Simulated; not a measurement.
# Re2O12Ba4Lu2, PBE: a self-consistent calculation at fixed positions

Program: an electronic-structure code (development build), plane waves with its own PAW datasets. The cell is a slab in vacuum. It was generated, and needn't be a real material.

## Input

Lengths are in Å, energies in eV and positions fractional. Keys for the starting density, mixing and convergence are left out.

```yaml
crystal:
  lattice:
    - [5.947812, 0.0, 0.0]
    - [2.93914, 5.130864, 0.0]
    - [0.0, 0.0, 21.603725]
  atoms:
    - { symbol: Re, position: [0.191152, 0.234575, 0.13893] }
    - { symbol: Re, position: [0.535105, 0.552073, 0.374663] }
    - { symbol: O, position: [0.075434, 0.500889, 0.195575] }
    - { symbol: O, position: [0.384643, 0.853941, 0.422499] }
    - { symbol: O, position: [0.55056, 0.042496, 0.185882] }
    - { symbol: O, position: [0.859825, 0.365258, 0.422128] }
    - { symbol: O, position: [0.363669, 0.925204, 0.092994] }
    - { symbol: O, position: [0.682709, 0.228072, 0.314529] }
    - { symbol: O, position: [0.910616, 0.353393, 0.092181] }
    - { symbol: O, position: [0.225092, 0.699438, 0.319035] }
    - { symbol: O, position: [0.369835, 0.365228, 0.083262] }
    - { symbol: O, position: [0.705838, 0.684762, 0.315579] }
    - { symbol: O, position: [0.065969, 0.005086, 0.201277] }
    - { symbol: O, position: [0.379828, 0.384033, 0.428613] }
    - { symbol: Ba, position: [0.507977, 0.537633, 0.200542] }
    - { symbol: Ba, position: [0.902023, 0.849602, 0.423531] }
    - { symbol: Ba, position: [0.903583, 0.867167, 0.079509] }
    - { symbol: Ba, position: [0.192191, 0.208938, 0.309862] }
    - { symbol: Lu, position: [0.539145, 0.533534, 0.024002] }
    - { symbol: Lu, position: [0.856327, 0.8555, 0.254354] }
kpoints:
  mp_grid: { grid: [4, 4, 1], shift: [0.5, 0.0, 0.0] }
magnetization:
  spin_polarized: false
scf:
  occupations: { method: fermi_dirac }
  lower_state_search: "off"
hamiltonian:
  pseudopotentials: { kind: paw }
  xc: pbe
basis:
  ecutwfc: 420
```

## Result

- Free energy: -81822.7473 eV per cell, -4091.1374 eV per atom (its zero depends on the PAW datasets)
- Energy extrapolated to zero smearing: -81822.5835 eV per cell
- Valence electrons: 192
- k-points at the start of the run: 8
- Spin: not polarised

Electrons near each atom are the smooth valence density's integral over a sphere (radii in Å: Re 1.40, O 0.95, Ba 1.40, Lu 1.40). The spheres may overlap, only waves up to 11 Å⁻¹ are summed, and the values aren't ionic charges.

| Atom | Electrons |
|---|---|
| Re 1 | 14.70 |
| Re 2 | 14.10 |
| O 3 | 5.80 |
| O 4 | 5.62 |
| O 5 | 5.67 |
| O 6 | 5.56 |
| O 7 | 5.69 |
| O 8 | 5.64 |
| O 9 | 5.79 |
| O 10 | 5.68 |
| O 11 | 5.68 |
| O 12 | 5.72 |
| O 13 | 5.62 |
| O 14 | 5.53 |
| Ba 15 | 7.38 |
| Ba 16 | 7.32 |
| Ba 17 | 7.35 |
| Ba 18 | 7.35 |
| Lu 19 | 22.76 |
| Lu 20 | 23.20 |

Long-wave Fourier components of the smooth valence density, as the integral over the cell of the density times exp(-iG·r), in electrons:

| h k l | d, Å | Re | Im |
|---|---|---|---|
| 0 0 1 | 21.604 | 20.2 | -129 |
| 0 0 2 | 10.802 | -15.0 | -4.61 |
| 0 0 3 | 7.201 | 17.6 | -30.9 |
| 0 0 4 | 5.401 | -1.05 | -8.09 |
| 1 0 0 | 5.161 | -13.8 | 8.50 |
| 0 1 0 | 5.131 | -18.3 | 12.2 |
| 1 1 0 | 5.131 | 15.7 | 1.68 |
| 1 0 1 | 5.020 | -2.02 | -10.9 |
| 1 0 -1 | 5.020 | -15.5 | -1.32 |
| 0 1 1 | 4.992 | 0.89 | -10.2 |
| 0 1 -1 | 4.992 | -18.7 | -6.57 |
| 1 1 1 | 4.992 | 12.8 | -5.87 |
| 1 1 -1 | 4.992 | -8.40 | -8.47 |
| 1 0 2 | 4.657 | -45.4 | -16.2 |

This state isn't known to be the ground state.
